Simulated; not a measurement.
# WCuBa2O6, a composed functional: a self-consistent calculation at fixed positions

Program: an electronic-structure code (development build), plane waves with its own PAW datasets. The cell is a slab in vacuum. It was generated, and needn't be a real material.

## Input

Lengths are in Å, energies in eV and positions fractional. Keys for the starting density, mixing and convergence are left out.

```yaml
crystal:
  lattice:
    - [5.717386, 0.0, 0.0]
    - [2.995297, -4.780162, 0.0]
    - [0.0, 0.0, 20.62520527]
  atoms:
    - { symbol: W, position: [0.235218, 0.224987, 0.53571036], spin: 1.0 }
    - { symbol: Cu, position: [0.555248, 0.528734, 0.41211711], spin: -1.0 }
    - { symbol: Ba, position: [0.91604, 0.853697, 0.47571737] }
    - { symbol: Ba, position: [0.576948, 0.553895, 0.58662799] }
    - { symbol: O, position: [0.093751, 0.535071, 0.58458006] }
    - { symbol: O, position: [0.902107, 0.3632, 0.47508101] }
    - { symbol: O, position: [0.345935, 0.941999, 0.48030183] }
    - { symbol: O, position: [0.563772, 0.066901, 0.58788289] }
    - { symbol: O, position: [0.388988, 0.369468, 0.48413558] }
    - { symbol: O, position: [0.083303, 0.063792, 0.58666512] }
kpoints:
  mp_grid: { grid: [4, 4, 1], shift: [0.5, 0.5, 0.0] }
magnetization:
  spin_polarized: true
scf:
  occupations: { method: fermi_dirac }
hamiltonian:
  pseudopotentials: { kind: paw }
  xc:
    exchange: { pbe: { weight: 1.0, kappa: 1.009, mu: 0.1637 } }
    correlation: lda
efield:
  axis: 3
  dipole_correction: true
basis:
  ecutwfc: 420
```

## Result

- Free energy: -32376.9164 eV per cell, -3237.6916 eV per atom (its zero depends on the PAW datasets)
- Energy extrapolated to zero smearing: -32376.8038 eV per cell
- Valence electrons: 89
- k-points at the start of the run: 8
- Spin: collinear
- Total spin moment of the cell: about -0.5 μB

Electrons near each atom are the smooth valence density's integral over a sphere (radii in Å: W 1.40, Cu 1.40, Ba 1.40, O 0.95). The spheres may overlap, only waves up to 11 Å⁻¹ are summed, and the values aren't ionic charges. The spin moments are the program's own, from other spheres that don't overlap.

| Atom | Electrons | Spin moment, μB |
|---|---|---|
| W 1 | 14.25 | 0.01 |
| Cu 2 | 18.09 | -0.06 |
| Ba 3 | 7.41 | 0.00 |
| Ba 4 | 7.40 | 0.00 |
| O 5 | 5.77 | -0.04 |
| O 6 | 5.65 | -0.09 |
| O 7 | 5.80 | -0.05 |
| O 8 | 5.65 | -0.11 |
| O 9 | 5.81 | -0.02 |
| O 10 | 5.70 | -0.09 |

Long-wave Fourier components of the smooth valence density, as its integral over the cell times exp(-iG·r), in electrons:

| h k l | d, Å | Re | Im |
|---|---|---|---|
| 0 0 1 | 20.625 | -80.6 | 3.80 |
| 0 0 2 | 10.313 | 58.2 | -5.75 |
| 0 0 3 | 6.875 | -29.5 | 4.94 |
| 0 0 4 | 5.156 | 3.21 | -1.84 |
| 1 1 0 | 4.968 | 3.76 | -11.2 |
| 1 0 0 | 4.845 | -13.5 | -7.08 |
| 1 1 1 | 4.830 | -5.41 | -0.10 |
| 1 1 -1 | 4.830 | 1.65 | 19.4 |
| 0 1 0 | 4.780 | -14.4 | -9.61 |
| 1 0 1 | 4.716 | 16.7 | 14.7 |
| 1 0 -1 | 4.716 | 5.36 | 0.34 |
| 0 1 1 | 4.657 | 16.2 | 18.0 |
| 0 1 -1 | 4.657 | 7.60 | 1.15 |
| 1 1 2 | 4.476 | 3.00 | 11.2 |

This state isn't known to be the ground state.
